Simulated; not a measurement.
# F24K6Au6, r2SCAN: a self-consistent calculation at fixed positions

Program: an electronic-structure code (development build), plane waves with its own PAW datasets. The cell is a slab in vacuum. It was generated, and needn't be a real material.

## Input

Lengths are in Å, energies in eV and positions fractional. Keys for the starting density, mixing and convergence are left out.

```yaml
crystal:
  lattice:
    - [7.233943, 0.0, 0.0]
    - [2.838453, 5.85757, 0.0]
    - [0.0, 0.0, 32.04468835]
  atoms:
    - { symbol: F, position: [0.967712, 0.650316, 0.3143284] }
    - { symbol: F, position: [0.361162, 0.434813, 0.47329226] }
    - { symbol: F, position: [0.907987, 0.113596, 0.64672752] }
    - { symbol: F, position: [0.010386, 0.112008, 0.35168054] }
    - { symbol: F, position: [0.512453, 0.880422, 0.5163609] }
    - { symbol: F, position: [0.896494, 0.606588, 0.67391742] }
    - { symbol: F, position: [0.806374, 0.435944, 0.26525457] }
    - { symbol: F, position: [0.265991, 0.161954, 0.4255416] }
    - { symbol: F, position: [0.730626, 0.910873, 0.5974787] }
    - { symbol: F, position: [0.182123, 0.699591, 0.40757031] }
    - { symbol: F, position: [0.638965, 0.439068, 0.56882018] }
    - { symbol: F, position: [0.093635, 0.150158, 0.73474543] }
    - { symbol: F, position: [0.539204, 0.544022, 0.36262546] }
    - { symbol: F, position: [0.029372, 0.260515, 0.53412545] }
    - { symbol: F, position: [0.482734, 0.943275, 0.69561307] }
    - { symbol: F, position: [0.63692, 0.976089, 0.3909783] }
    - { symbol: F, position: [0.08838, 0.732031, 0.55494095] }
    - { symbol: F, position: [0.544232, 0.446316, 0.72515764] }
    - { symbol: F, position: [0.412211, 0.89542, 0.31357378] }
    - { symbol: F, position: [0.8697, 0.716114, 0.48111829] }
    - { symbol: F, position: [0.288022, 0.455299, 0.63742475] }
    - { symbol: F, position: [0.296708, 0.489854, 0.2878946] }
    - { symbol: F, position: [0.779885, 0.209724, 0.45091435] }
    - { symbol: F, position: [0.246088, 0.985735, 0.61066902] }
    - { symbol: K, position: [0.671662, 0.139221, 0.31704857] }
    - { symbol: K, position: [0.128053, 0.892197, 0.47588691] }
    - { symbol: K, position: [0.596874, 0.609209, 0.64369945] }
    - { symbol: K, position: [0.867322, 0.53576, 0.40489592] }
    - { symbol: K, position: [0.368913, 0.195889, 0.56424373] }
    - { symbol: K, position: [0.806788, 0.003035, 0.73191229] }
    - { symbol: Au, position: [0.052278, 0.466421, 0.26908673] }
    - { symbol: Au, position: [0.530331, 0.219008, 0.44000857] }
    - { symbol: Au, position: [0.99671, 0.899743, 0.60143786] }
    - { symbol: Au, position: [0.316161, 0.847207, 0.3613909] }
    - { symbol: Au, position: [0.76556, 0.555514, 0.52384801] }
    - { symbol: Au, position: [0.211807, 0.33501, 0.68726501] }
kpoints:
  mp_grid: { grid: [3, 3, 1], shift: [0.0, 0.5, 0.0] }
magnetization:
  spin_polarized: false
scf:
  occupations: { method: fermi_dirac, width: 0.0917 }
  lower_state_search: "off"
hamiltonian:
  pseudopotentials: { kind: paw }
  xc: r2scan
efield:
  axis: 3
  dipole_correction: true
basis:
  ecutwfc: 500
```

## Result

- Free energy: -107657.1664 eV per cell, -2990.4768 eV per atom (its zero depends on the PAW datasets)
- Energy extrapolated to zero smearing: -107657.0415 eV per cell
- Valence electrons: 336
- k-points at the start of the run: 5
- Spin: not polarised

Electrons near each atom are the smooth valence density's integral over a sphere (radii in Å: F 0.96, K 1.40, Au 1.40). The spheres may overlap, only waves up to 11 Å⁻¹ are summed, and the values aren't ionic charges.

| Atom | Electrons |
|---|---|
| F 1 | 6.74 |
| F 2 | 6.82 |
| F 3 | 6.71 |
| F 4 | 6.64 |
| F 5 | 6.64 |
| F 6 | 6.60 |
| F 7 | 6.73 |
| F 8 | 6.64 |
| F 9 | 6.72 |
| F 10 | 6.65 |
| F 11 | 6.65 |
| F 12 | 6.56 |
| F 13 | 6.71 |
| F 14 | 6.65 |
| F 15 | 6.55 |
| F 16 | 6.67 |
| F 17 | 6.81 |
| F 18 | 6.53 |
| F 19 | 6.81 |
| F 20 | 6.66 |
| F 21 | 6.68 |
| F 22 | 6.71 |
| F 23 | 6.79 |
| F 24 | 6.66 |
| K 25 | 7.80 |
| K 26 | 7.85 |
| K 27 | 7.86 |
| K 28 | 7.81 |
| K 29 | 7.87 |
| K 30 | 7.79 |
| Au 31 | 18.31 |
| Au 32 | 18.42 |
| Au 33 | 18.38 |
| Au 34 | 18.13 |
| Au 35 | 17.65 |
| Au 36 | 17.39 |

Long-wave Fourier components of the smooth valence density, as its integral over the cell times exp(-iG·r), in electrons:

| h k l | d, Å | Re | Im |
|---|---|---|---|
| 0 0 1 | 32.045 | -216 | -3.26 |
| 0 0 2 | 16.022 | 5.87 | -0.22 |
| 0 0 3 | 10.682 | 67.0 | 3.63 |
| 0 0 4 | 8.011 | -4.36 | 0.25 |
| 1 0 0 | 6.510 | 16.0 | -7.19 |
| 0 0 5 | 6.409 | -31.4 | -4.59 |
| 1 0 1 | 6.380 | -6.28 | 3.93 |
| 1 0 -1 | 6.380 | 4.04 | -7.23 |
| 1 0 2 | 6.031 | -9.07 | -6.09 |
| 1 0 -2 | 6.031 | -22.6 | 45.7 |
| 0 1 0 | 5.858 | -9.95 | -4.80 |
| 1 1 0 | 5.786 | -14.3 | 1.89 |
| 0 1 1 | 5.762 | 6.14 | 14.0 |
| 0 1 -1 | 5.762 | -14.9 | -24.6 |

This state isn't known to be the ground state.
